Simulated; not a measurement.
# Pt2O4, BLYP: a self-consistent calculation at fixed positions

Program: an electronic-structure code (development build), plane waves with its own PAW datasets. The cell matches entry 1008935 of the Crystallography Open Database, at 0.979 times its volume per atom.

## Input

Lengths are in Å, energies in eV and positions fractional. Keys for the starting density, mixing and convergence are left out.

```yaml
crystal:
  lattice:
    - [4.45497031, 0.0, 0.0]
    - [0.0, 4.50561754, 0.0]
    - [0.0, 0.0, 3.11629444]
  atoms:
    - { symbol: Pt, position: [0.0, 0.0, 0.0] }
    - { symbol: Pt, position: [0.5, 0.5, 0.5] }
    - { symbol: O, position: [0.29, 0.31, 0.0] }
    - { symbol: O, position: [0.71, 0.69, 0.0] }
    - { symbol: O, position: [0.79, 0.19, 0.5] }
    - { symbol: O, position: [0.21, 0.81, 0.5] }
kpoints:
  mp_grid: { grid: [4, 4, 6], shift: [0.5, 0.5, 0.5] }
magnetization:
  spin_polarized: false
scf:
  occupations: { method: fermi_dirac }
  lower_state_search: "off"
hamiltonian:
  pseudopotentials: { kind: paw }
  xc: blyp
basis:
  ecutwfc: 420
```

## Result

- Free energy: -27367.8252 eV per cell, -4561.3042 eV per atom (its zero depends on the PAW datasets)
- Energy extrapolated to zero smearing: -27367.7936 eV per cell
- Valence electrons: 60
- k-points at the start of the run: 12
- Spin: not polarised

Electrons near each atom are the smooth valence density's integral over a sphere (radii in Å: Pt 1.40, O 0.95). The spheres may overlap, only waves up to 11 Å⁻¹ are summed, and the values aren't ionic charges.

| Atom | Electrons |
|---|---|
| Pt 1 | 17.73 |
| Pt 2 | 17.73 |
| O 3 | 5.81 |
| O 4 | 5.81 |
| O 5 | 5.81 |
| O 6 | 5.81 |

Long-wave Fourier components of the smooth valence density, as its integral over the cell times exp(-iG·r), in electrons:

| h k l | d, Å | Re | Im |
|---|---|---|---|
| 1 1 0 | 3.168 | 23.8 | 0.00 |
| 1 -1 0 | 3.168 | 23.8 | 0.00 |
| 0 1 1 | 2.563 | 12.4 | 0.00 |
| 0 1 -1 | 2.563 | 12.4 | 0.00 |
| 1 0 1 | 2.554 | 14.3 | 0.00 |
| 1 0 -1 | 2.554 | 14.3 | 0.00 |
| 0 2 0 | 2.253 | 5.42 | 0.00 |
| 2 0 0 | 2.228 | 3.23 | 0.00 |
| 1 1 1 | 2.222 | -12.4 | 0.00 |
| 1 1 -1 | 2.222 | -12.4 | 0.00 |
| 1 -1 1 | 2.222 | 12.4 | 0.00 |
| 1 -1 -1 | 2.222 | 12.4 | 0.00 |
| 1 2 0 | 2.010 | 8.09 | 0.00 |
| 1 -2 0 | 2.010 | -8.09 | 0.00 |

This state isn't known to be the ground state.
